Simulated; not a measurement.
# O4Cl2Cd2Sb2, PBE: a self-consistent calculation at fixed positions

Program: an electronic-structure code (development build), plane waves with its own PAW datasets. The cell is a known structure type with other elements put in, then strained and with its atoms displaced. It was generated, and needn't be a real material.

## Input

Lengths are in Å, energies in eV and positions fractional. Keys for the starting density, mixing and convergence are left out.

```yaml
crystal:
  lattice:
    - [7.348023, 0.075794, 0.010597]
    - [0.041351, 4.072003, 0.085312]
    - [-1.164498, 0.110256, 5.637786]
  atoms:
    - { symbol: O, position: [0.866317, 0.232536, 0.52184], spin: 0.1 }
    - { symbol: O, position: [0.137091, 0.738596, 0.505909], spin: 0.1 }
    - { symbol: O, position: [0.401768, 0.268509, 0.543893], spin: 0.1 }
    - { symbol: O, position: [0.606487, 0.777897, 0.436345], spin: 0.1 }
    - { symbol: Cl, position: [0.826939, 0.746802, 0.049477], spin: 0.1 }
    - { symbol: Cl, position: [0.18433, 0.252749, 0.977644], spin: 0.1 }
    - { symbol: Cd, position: [0.919721, 0.724741, 0.664643], spin: 0.1 }
    - { symbol: Cd, position: [0.108942, 0.246704, 0.349356], spin: 0.1 }
    - { symbol: Sb, position: [0.593713, 0.283022, 0.319652], spin: 0.1 }
    - { symbol: Sb, position: [0.415757, 0.75636, 0.694641], spin: 0.1 }
kpoints:
  mp_grid: { grid: [3, 5, 3], shift: [0.5, 0.5, 0.5] }
magnetization:
  spin_polarized: true
scf:
  occupations: { method: fermi_dirac, width: 0.059 }
hamiltonian:
  pseudopotentials: { kind: paw }
  xc: pbe
basis:
  ecutwfc: 420
total_charge: 1.0
```

## Result

- Free energy: -33915.5767 eV per cell, -3391.5577 eV per atom (its zero depends on the PAW datasets)
- Energy extrapolated to zero smearing: -33915.5347 eV per cell
- Valence electrons: 107
- k-points at the start of the run: 23
- Spin: collinear, with every site's spin moment under 0.01 μB

Electrons near each atom are the smooth valence density's integral over a sphere (radii in Å: O 0.95, Cl 1.28, Cd 1.40, Sb 1.40). The spheres may overlap, only waves up to 11 Å⁻¹ are summed, and the values aren't ionic charges.

| Atom | Electrons |
|---|---|
| O 1 | 5.62 |
| O 2 | 5.68 |
| O 3 | 5.69 |
| O 4 | 5.66 |
| Cl 5 | 6.16 |
| Cl 6 | 6.21 |
| Cd 7 | 18.91 |
| Cd 8 | 18.88 |
| Sb 9 | 13.03 |
| Sb 10 | 12.90 |

Long-wave Fourier components of the smooth valence density, as its integral over the cell times exp(-iG·r), in electrons:

| h k l | d, Å | Re | Im |
|---|---|---|---|
| 1 0 0 | 7.196 | 11.8 | -2.09 |
| 0 0 1 | 5.636 | -38.8 | 0.61 |
| 1 0 -1 | 4.947 | -1.78 | -0.99 |
| 0 1 0 | 4.069 | -3.63 | 0.03 |
| 1 0 1 | 4.058 | -2.99 | 2.93 |
| 2 0 0 | 3.598 | 15.7 | -2.25 |
| 1 1 0 | 3.586 | -12.9 | 0.10 |
| 1 -1 0 | 3.499 | 11.5 | -2.33 |
| 0 1 1 | 3.368 | -34.9 | 1.43 |
| 2 0 -1 | 3.355 | 24.9 | -2.45 |
| 0 1 -1 | 3.234 | 36.2 | 2.29 |
| 1 -1 -1 | 3.170 | -2.53 | 6.12 |
| 1 1 -1 | 3.115 | 3.20 | -0.30 |
| 1 1 1 | 2.943 | -8.74 | -1.03 |

This state isn't known to be the ground state.
